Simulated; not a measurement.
# I2Yb2Bi4O8, a composed functional: a self-consistent calculation at fixed positions

Program: an electronic-structure code (development build), plane waves with its own PAW datasets. The cell is a slab in vacuum. It was generated, and needn't be a real material.

## Input

Lengths are in Å, energies in eV and positions fractional. Keys for the starting density, mixing and convergence are left out.

```yaml
crystal:
  lattice:
    - [9.359229, 0.0, 0.0]
    - [0.22481, 3.971258, 0.0]
    - [0.0, 0.0, 23.19668086]
  atoms:
    - { symbol: I, position: [0.50076, 0.095415, 0.38580109] }
    - { symbol: I, position: [0.4707, 0.022092, 0.54591631] }
    - { symbol: Yb, position: [0.000567, 0.988274, 0.36923176] }
    - { symbol: Yb, position: [0.9883, 0.993871, 0.55528028] }
    - { symbol: Bi, position: [0.752822, 0.543831, 0.46599306] }
    - { symbol: Bi, position: [0.732244, 0.570038, 0.63245636] }
    - { symbol: Bi, position: [0.256658, 0.49948, 0.45982472] }
    - { symbol: Bi, position: [0.240601, 0.559321, 0.6259215] }
    - { symbol: O, position: [0.872132, 0.556518, 0.36643174] }
    - { symbol: O, position: [0.866042, 0.559127, 0.55927855] }
    - { symbol: O, position: [0.855794, 0.048632, 0.46084764] }
    - { symbol: O, position: [0.870688, 0.085033, 0.63356827] }
    - { symbol: O, position: [0.138446, 0.461992, 0.37499834] }
    - { symbol: O, position: [0.13828, 0.534915, 0.54990313] }
    - { symbol: O, position: [0.122133, 0.972054, 0.46701422] }
    - { symbol: O, position: [0.133762, 0.063099, 0.63328368] }
kpoints:
  mp_grid: { grid: [2, 5, 1], shift: [0.5, 0.0, 0.0] }
magnetization:
  spin_polarized: false
scf:
  occupations: { method: fermi_dirac }
  lower_state_search: "off"
hamiltonian:
  pseudopotentials: { kind: paw }
  xc: { exchange: { pbe: 0.45, rpbe: 0.55 }, correlation: pbe }
efield:
  axis: 3
  dipole_correction: true
basis:
  ecutwfc: 420
```

## Result

- Free energy: -96807.8518 eV per cell, -6050.4907 eV per atom (its zero depends on the PAW datasets)
- Energy extrapolated to zero smearing: -96807.5917 eV per cell
- Valence electrons: 190
- k-points at the start of the run: 5
- Spin: not polarised

Electrons near each atom are the smooth valence density's integral over a sphere (radii in Å: I 1.40, Yb 1.40, Bi 1.40, O 0.95). The spheres may overlap, only waves up to 11 Å⁻¹ are summed, and the values aren't ionic charges.

| Atom | Electrons |
|---|---|
| I 1 | 15.07 |
| I 2 | 15.10 |
| Yb 3 | 21.95 |
| Yb 4 | 22.26 |
| Bi 5 | 12.63 |
| Bi 6 | 12.69 |
| Bi 7 | 12.65 |
| Bi 8 | 12.86 |
| O 9 | 5.52 |
| O 10 | 5.71 |
| O 11 | 5.65 |
| O 12 | 5.57 |
| O 13 | 5.55 |
| O 14 | 5.73 |
| O 15 | 5.61 |
| O 16 | 5.63 |

Long-wave Fourier components of the smooth valence density, as its integral over the cell times exp(-iG·r), in electrons:

| h k l | d, Å | Re | Im |
|---|---|---|---|
| 0 0 1 | 23.197 | -156 | 0.49 |
| 0 0 2 | 11.598 | 73.8 | -2.18 |
| 1 0 0 | 9.344 | 44.1 | -1.30 |
| 1 0 1 | 8.668 | -34.9 | -0.31 |
| 1 0 -1 | 8.668 | -34.1 | 3.73 |
| 0 0 3 | 7.732 | 7.84 | 6.14 |
| 1 0 2 | 7.277 | 12.2 | -2.49 |
| 1 0 -2 | 7.277 | 11.8 | -2.04 |
| 1 0 3 | 5.957 | 9.64 | 8.98 |
| 1 0 -3 | 5.957 | 8.45 | -5.49 |
| 0 0 4 | 5.799 | -48.1 | -12.1 |
| 1 0 4 | 4.927 | -18.2 | -14.8 |
| 1 0 -4 | 4.927 | -15.3 | 15.1 |
| 2 0 0 | 4.672 | 17.3 | 5.06 |

This state isn't known to be the ground state.
